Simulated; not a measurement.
# Fe4C4O12, PBE +U: a self-consistent calculation at fixed positions

Program: an electronic-structure code (development build), plane waves with its own PAW datasets. The cell matches entry 9016082 of the Crystallography Open Database, at 1.042 times its volume per atom.

## Input

Lengths are in Å, energies in eV and positions fractional. Keys for the starting density, mixing and convergence are left out.

```yaml
crystal:
  lattice:
    - [4.71350581, 2.72134512, 10.21766422]
    - [-2.35675291, 1.36067256, 5.10883211]
    - [0.0, -2.72134512, 5.10883211]
  atoms:
    - { symbol: Fe, position: [0.0, 0.0, 0.0], spin: 4.0 }
    - { symbol: Fe, position: [0.5, 0.0, 0.0], spin: 4.0 }
    - { symbol: Fe, position: [0.25, 0.5, 0.5], spin: -4.0 }
    - { symbol: Fe, position: [0.75, 0.5, 0.5], spin: -4.0 }
    - { symbol: C, position: [0.125, 0.25, 0.25] }
    - { symbol: C, position: [0.625, 0.25, 0.25] }
    - { symbol: C, position: [0.375, 0.75, 0.75] }
    - { symbol: C, position: [0.875, 0.75, 0.75] }
    - { symbol: O, position: [0.2625, 0.975, 0.25] }
    - { symbol: O, position: [0.7625, 0.975, 0.25] }
    - { symbol: O, position: [0.125, 0.525, 0.975] }
    - { symbol: O, position: [0.625, 0.525, 0.975] }
    - { symbol: O, position: [0.4875, 0.25, 0.525] }
    - { symbol: O, position: [0.9875, 0.25, 0.525] }
    - { symbol: O, position: [0.2375, 0.025, 0.75] }
    - { symbol: O, position: [0.7375, 0.025, 0.75] }
    - { symbol: O, position: [0.375, 0.475, 0.025] }
    - { symbol: O, position: [0.875, 0.475, 0.025] }
    - { symbol: O, position: [0.0125, 0.75, 0.475] }
    - { symbol: O, position: [0.5125, 0.75, 0.475] }
kpoints:
  mp_grid: { grid: [3, 5, 5], shift: [0.5, 0.0, 0.0] }
magnetization:
  spin_polarized: true
scf:
  occupations: { method: fermi_dirac }
hamiltonian:
  pseudopotentials: { kind: paw }
  xc: pbe
  hubbard:
    projectors: all-electron-ortho-atomic
    sites: [{ species: Fe, l: d, u_eff: 1.93 }]
basis:
  ecutwfc: 420
```

## Result

- Free energy: -25727.3663 eV per cell, -1286.3683 eV per atom (its zero depends on the PAW datasets)
- Energy extrapolated to zero smearing: -25727.3661 eV per cell
- Valence electrons: 152
- k-points at the start of the run: 38
- Spin: collinear
- Total spin moment of the cell: about 0.0 μB

Electrons near each atom are the smooth valence density's integral over a sphere (radii in Å: Fe 1.40, C 1.06, O 0.95). The spheres may overlap, only waves up to 11 Å⁻¹ are summed, and the values aren't ionic charges. The spin moments are the program's own, from other spheres that don't overlap.

| Atom | Electrons | Spin moment, μB |
|---|---|---|
| Fe 1 | 15.28 | 3.43 |
| Fe 2 | 15.28 | 3.43 |
| Fe 3 | 15.28 | -3.43 |
| Fe 4 | 15.28 | -3.43 |
| C 5 | 5.84 | 0.00 |
| C 6 | 5.84 | 0.00 |
| C 7 | 5.84 | 0.00 |
| C 8 | 5.84 | 0.00 |
| O 9 | 5.96 | 0.00 |
| O 10 | 5.96 | 0.00 |
| O 11 | 5.97 | 0.00 |
| O 12 | 5.97 | 0.00 |
| O 13 | 5.96 | 0.00 |
| O 14 | 5.96 | 0.00 |
| O 15 | 5.96 | 0.00 |
| O 16 | 5.96 | 0.00 |
| O 17 | 5.97 | 0.00 |
| O 18 | 5.97 | 0.00 |
| O 19 | 5.96 | 0.00 |
| O 20 | 5.96 | 0.00 |

Long-wave Fourier components of the smooth valence density, as its integral over the cell times exp(-iG·r), in electrons:

| h k l | d, Å | Re | Im |
|---|---|---|---|
| 0 0 1 | 3.945 | 0.06 | 0.00 |
| 0 1 0 | 3.945 | -0.06 | 0.00 |
| 2 1 0 | 3.603 | 26.2 | 0.00 |
| 2 0 1 | 3.603 | 26.2 | 0.00 |
| 0 1 1 | 3.603 | 26.5 | 0.00 |
| 2 1 2 | 2.794 | 62.6 | 0.00 |
| 2 2 1 | 2.794 | 62.6 | 0.00 |
| 4 1 1 | 2.794 | 62.2 | 0.00 |
| 4 2 2 | 2.554 | -13.0 | 0.00 |
| 4 2 1 | 2.451 | -0.09 | 0.00 |
| 4 1 2 | 2.451 | 0.09 | 0.00 |
| 0 1 -1 | 2.357 | 25.6 | 0.00 |
| 2 0 -1 | 2.357 | 25.9 | 0.00 |
| 2 -1 0 | 2.357 | 25.9 | 0.00 |

This state isn't known to be the ground state.
